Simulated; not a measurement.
# Pd4Cu4Pb2, r2SCAN: a self-consistent calculation at fixed positions

Program: an electronic-structure code (development build), plane waves with its own PAW datasets. The cell is a known structure type with other elements put in, then strained and with its atoms displaced. It was generated, and needn't be a real material.

## Input

Lengths are in Å, energies in eV and positions fractional. Keys for the starting density, mixing and convergence are left out.

```yaml
crystal:
  lattice:
    - [7.000247, 0.046935, -0.053621]
    - [0.046935, 6.880757, 0.057447]
    - [-0.024813, 0.026583, 3.226491]
  atoms:
    - { symbol: Pd, position: [0.360727, 0.871061, 0.997924] }
    - { symbol: Pd, position: [0.129085, 0.370613, 0.005854] }
    - { symbol: Pd, position: [0.633433, 0.124008, 0.986979] }
    - { symbol: Pd, position: [0.876562, 0.639515, 0.978596] }
    - { symbol: Cu, position: [0.169225, 0.672089, 0.502549] }
    - { symbol: Cu, position: [0.330955, 0.182624, 0.505756] }
    - { symbol: Cu, position: [0.836262, 0.32809, 0.502601] }
    - { symbol: Cu, position: [0.667525, 0.818476, 0.51114] }
    - { symbol: Pb, position: [0.998704, 0.989381, 0.983289] }
    - { symbol: Pb, position: [0.500188, 0.503747, 0.9904] }
kpoints:
  mp_grid: { grid: [3, 3, 6], shift: [0.0, 0.5, 0.5] }
magnetization:
  spin_polarized: false
scf:
  occupations: { method: fermi_dirac }
  lower_state_search: "off"
hamiltonian:
  pseudopotentials: { kind: paw }
  xc: r2scan
basis:
  ecutwfc: 500
```

## Result

- Free energy: -78309.2073 eV per cell, -7830.9207 eV per atom (its zero depends on the PAW datasets)
- Energy extrapolated to zero smearing: -78309.1616 eV per cell
- Valence electrons: 176
- k-points at the start of the run: 27
- Spin: not polarised

Electrons near each atom are the smooth valence density's integral over a sphere (radii in Å: Pd 1.40, Cu 1.40, Pb 1.40). The spheres may overlap, only waves up to 11 Å⁻¹ are summed, and the values aren't ionic charges.

| Atom | Electrons |
|---|---|
| Pd 1 | 17.54 |
| Pd 2 | 17.56 |
| Pd 3 | 17.49 |
| Pd 4 | 17.61 |
| Cu 5 | 18.68 |
| Cu 6 | 18.61 |
| Cu 7 | 18.56 |
| Cu 8 | 18.66 |
| Pb 9 | 12.22 |
| Pb 10 | 12.15 |

Long-wave Fourier components of the smooth valence density, as its integral over the cell times exp(-iG·r), in electrons:

| h k l | d, Å | Re | Im |
|---|---|---|---|
| 1 0 0 | 6.999 | 1.89 | -1.09 |
| 0 1 0 | 6.880 | -0.84 | 2.10 |
| 1 1 0 | 4.940 | -22.4 | 1.77 |
| 1 -1 0 | 4.873 | -20.8 | 0.29 |
| 2 0 0 | 3.500 | -18.5 | 0.38 |
| 0 2 0 | 3.440 | -24.2 | 1.07 |
| 0 0 1 | 3.226 | 5.02 | 5.81 |
| 2 1 0 | 3.137 | 9.21 | 0.09 |
| 1 2 0 | 3.104 | -6.15 | 1.71 |
| 2 -1 0 | 3.102 | -12.4 | -0.15 |
| 1 -2 0 | 3.071 | 5.25 | -1.82 |
| 1 0 -1 | 2.947 | 3.11 | -0.14 |
| 0 1 1 | 2.940 | 1.07 | 2.23 |
| 1 0 1 | 2.913 | -1.70 | -0.36 |

This state isn't known to be the ground state.
